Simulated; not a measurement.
# Hf4Ge8Ta5F15, a composed functional: a self-consistent calculation at fixed positions

Program: an electronic-structure code (development build), plane waves with its own PAW datasets. The cell is a stack of two films. It was generated, and needn't be a real material.

## Input

Lengths are in Å, energies in eV and positions fractional. Keys for the starting density, mixing and convergence are left out.

```yaml
crystal:
  lattice:
    - [3.732542, -0.023929, -0.051905]
    - [-0.023818, 3.825312, 0.009961]
    - [-0.476036, 0.091783, 34.398504]
  atoms:
    - { symbol: Hf, position: [0.26452, 0.906856, 0.027735] }
    - { symbol: Hf, position: [0.804099, 0.902354, 0.239124] }
    - { symbol: Hf, position: [0.309331, 0.378108, 0.117134] }
    - { symbol: Hf, position: [0.840837, 0.40158, 0.321025] }
    - { symbol: Ge, position: [0.302576, 0.907154, 0.17442] }
    - { symbol: Ge, position: [0.80235, 0.911037, 0.380112] }
    - { symbol: Ge, position: [0.797929, 0.401087, 0.176083] }
    - { symbol: Ge, position: [0.34013, 0.390799, 0.38501] }
    - { symbol: Ge, position: [0.811651, 0.887251, 0.099939] }
    - { symbol: Ge, position: [0.321046, 0.90852, 0.30382] }
    - { symbol: Ge, position: [0.85008, 0.388629, 0.047735] }
    - { symbol: Ge, position: [0.333928, 0.429984, 0.258151] }
    - { symbol: Ta, position: [0.5543, 0.332135, 0.445835] }
    - { symbol: Ta, position: [0.543017, 0.397029, 0.559861] }
    - { symbol: Ta, position: [0.541628, 0.387152, 0.675451] }
    - { symbol: Ta, position: [0.553843, 0.393898, 0.785612] }
    - { symbol: Ta, position: [0.547996, 0.365254, 0.906703] }
    - { symbol: F, position: [0.038277, 0.350216, 0.442068] }
    - { symbol: F, position: [0.076111, 0.352245, 0.565818] }
    - { symbol: F, position: [0.060196, 0.395463, 0.674848] }
    - { symbol: F, position: [0.026617, 0.353881, 0.787434] }
    - { symbol: F, position: [0.043453, 0.374674, 0.904642] }
    - { symbol: F, position: [0.547633, 0.846699, 0.449632] }
    - { symbol: F, position: [0.557517, 0.86607, 0.563214] }
    - { symbol: F, position: [0.560666, 0.890134, 0.670698] }
    - { symbol: F, position: [0.558215, 0.870434, 0.790901] }
    - { symbol: F, position: [0.564251, 0.894261, 0.902812] }
    - { symbol: F, position: [0.535811, 0.371904, 0.505214] }
    - { symbol: F, position: [0.562995, 0.356073, 0.61667] }
    - { symbol: F, position: [0.536804, 0.380412, 0.730229] }
    - { symbol: F, position: [0.52155, 0.401904, 0.841446] }
    - { symbol: F, position: [0.524378, 0.355502, 0.961121] }
kpoints:
  mp_grid: { grid: [5, 5, 1], shift: [0.0, 0.5, 0.0] }
magnetization:
  spin_polarized: false
scf:
  occupations: { method: fermi_dirac }
  lower_state_search: "off"
hamiltonian:
  pseudopotentials: { kind: paw }
  xc: { exchange: { rpbe: 0.53, rpw86: 0.47 }, correlation: pbe }
basis:
  ecutwfc: 420
```

## Result

- Free energy: -159598.0097 eV per cell, -4987.4378 eV per atom (its zero depends on the PAW datasets)
- Energy extrapolated to zero smearing: -159597.7109 eV per cell
- Valence electrons: 386
- k-points at the start of the run: 13
- Spin: not polarised

Electrons near each atom are the smooth valence density's integral over a sphere (radii in Å: Hf 1.40, Ge 1.40, Ta 1.40, F 0.96). The spheres may overlap, only waves up to 11 Å⁻¹ are summed, and the values aren't ionic charges.

| Atom | Electrons |
|---|---|
| Hf 1 | 23.93 |
| Hf 2 | 24.11 |
| Hf 3 | 24.22 |
| Hf 4 | 24.16 |
| Ge 5 | 13.22 |
| Ge 6 | 13.17 |
| Ge 7 | 13.20 |
| Ge 8 | 13.55 |
| Ge 9 | 13.27 |
| Ge 10 | 13.39 |
| Ge 11 | 13.33 |
| Ge 12 | 13.39 |
| Ta 13 | 12.60 |
| Ta 14 | 12.88 |
| Ta 15 | 12.69 |
| Ta 16 | 12.83 |
| Ta 17 | 12.55 |
| F 18 | 6.96 |
| F 19 | 6.95 |
| F 20 | 6.95 |
| F 21 | 6.95 |
| F 22 | 6.93 |
| F 23 | 6.90 |
| F 24 | 6.91 |
| F 25 | 6.88 |
| F 26 | 6.89 |
| F 27 | 6.90 |
| F 28 | 6.86 |
| F 29 | 6.84 |
| F 30 | 6.90 |
| F 31 | 6.80 |
| F 32 | 6.75 |

Long-wave Fourier components of the smooth valence density, as its integral over the cell times exp(-iG·r), in electrons:

| h k l | d, Å | Re | Im |
|---|---|---|---|
| 0 0 1 | 34.388 | 10.1 | -68.4 |
| 0 0 2 | 17.194 | -22.9 | -9.91 |
| 0 0 3 | 11.463 | 11.3 | -13.4 |
| 0 0 4 | 8.597 | -12.3 | -21.8 |
| 0 0 5 | 6.878 | -9.86 | -9.40 |
| 0 0 6 | 5.731 | -21.2 | -2.30 |
| 0 0 7 | 4.913 | 1.76 | -1.95 |
| 0 0 8 | 4.298 | -30.8 | -48.9 |
| 0 1 0 | 3.825 | -46.3 | -54.5 |
| 0 0 9 | 3.821 | 59.2 | -54.6 |
| 0 1 1 | 3.804 | 38.1 | -10.6 |
| 0 1 -1 | 3.800 | -2.54 | 37.2 |
| 0 1 2 | 3.738 | 10.1 | -11.7 |
| 1 0 0 | 3.731 | -61.4 | 18.7 |

This state isn't known to be the ground state.
